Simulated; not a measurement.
# SeLu, a composed functional with spin-orbit coupling: a self-consistent calculation at fixed positions

Program: an electronic-structure code (development build), plane waves with its own PAW datasets. The cell is strained, with displaced atoms. It was generated, and needn't be a real material.

## Input

Lengths are in Å, energies in eV and positions fractional. Keys for the starting density, mixing and convergence are left out.

```yaml
crystal:
  lattice:
    - [0.110075, 2.862122, 2.807153]
    - [2.737422, 0.136333, 2.780894]
    - [2.788263, 2.886704, 0.085493]
  atoms:
    - { symbol: Se, position: [0.61078, 0.41848, 0.471358] }
    - { symbol: Lu, position: [0.003614, 0.925911, 0.016378] }
kpoints:
  mp_grid: { grid: [4, 4, 3], shift: [0, 0, 0] }
magnetization:
  noncollinear: true
  spin_orbit: true
scf:
  occupations: { method: cold, width: 0.0277 }
hamiltonian:
  pseudopotentials: { kind: paw_fr }
  xc: { exchange: pbe, correlation: pbe, exx: { coeff: 0.163 } }
basis:
  ecutwfc: 420
```

## Result

The hybrid ran on the mesh above. Its free energy and density were then corrected to a 6×6×6 mesh, by adding the change that a PBE run showed between the two meshes.

- Free energy: -20209.7413 eV per cell, -10104.8706 eV per atom (its zero depends on the PAW datasets)
- Valence electrons: 41
- k-points at the start of the run: 26
- Spin: spinor wavefunctions, with every site's spin moment under 0.01 μB

Electrons near each atom are the smooth valence density's integral over a sphere (radii in Å: Se 1.40, Lu 1.40). The spheres may overlap, only waves up to 11 Å⁻¹ are summed, and the values aren't ionic charges.

| Atom | Electrons |
|---|---|
| Se 1 | 15.44 |
| Lu 2 | 23.11 |

Long-wave Fourier components of the smooth valence density, as its integral over the cell times exp(-iG·r), in electrons:

| h k l | d, Å | Re | Im |
|---|---|---|---|
| 1 1 1 | 3.307 | 5.51 | 6.13 |
| 0 0 1 | 3.175 | 6.50 | -3.88 |
| 1 0 0 | 3.135 | 9.04 | 6.86 |
| 0 1 0 | 3.099 | 5.91 | 2.38 |
| 1 0 1 | 2.801 | 25.4 | -7.18 |
| 1 1 0 | 2.749 | 24.8 | 5.12 |
| 0 1 1 | 2.704 | 22.9 | 12.2 |
| 1 1 2 | 2.004 | 19.9 | 4.32 |
| 2 1 1 | 2.002 | 17.9 | -1.13 |
| 1 2 1 | 1.947 | 15.0 | 12.4 |
| 0 1 -1 | 1.925 | 17.2 | 8.91 |
| 1 0 -1 | 1.909 | 16.6 | -4.76 |
| 1 -1 0 | 1.892 | 13.0 | -12.4 |
| 2 1 2 | 1.731 | 4.65 | 5.55 |

This state isn't known to be the ground state.
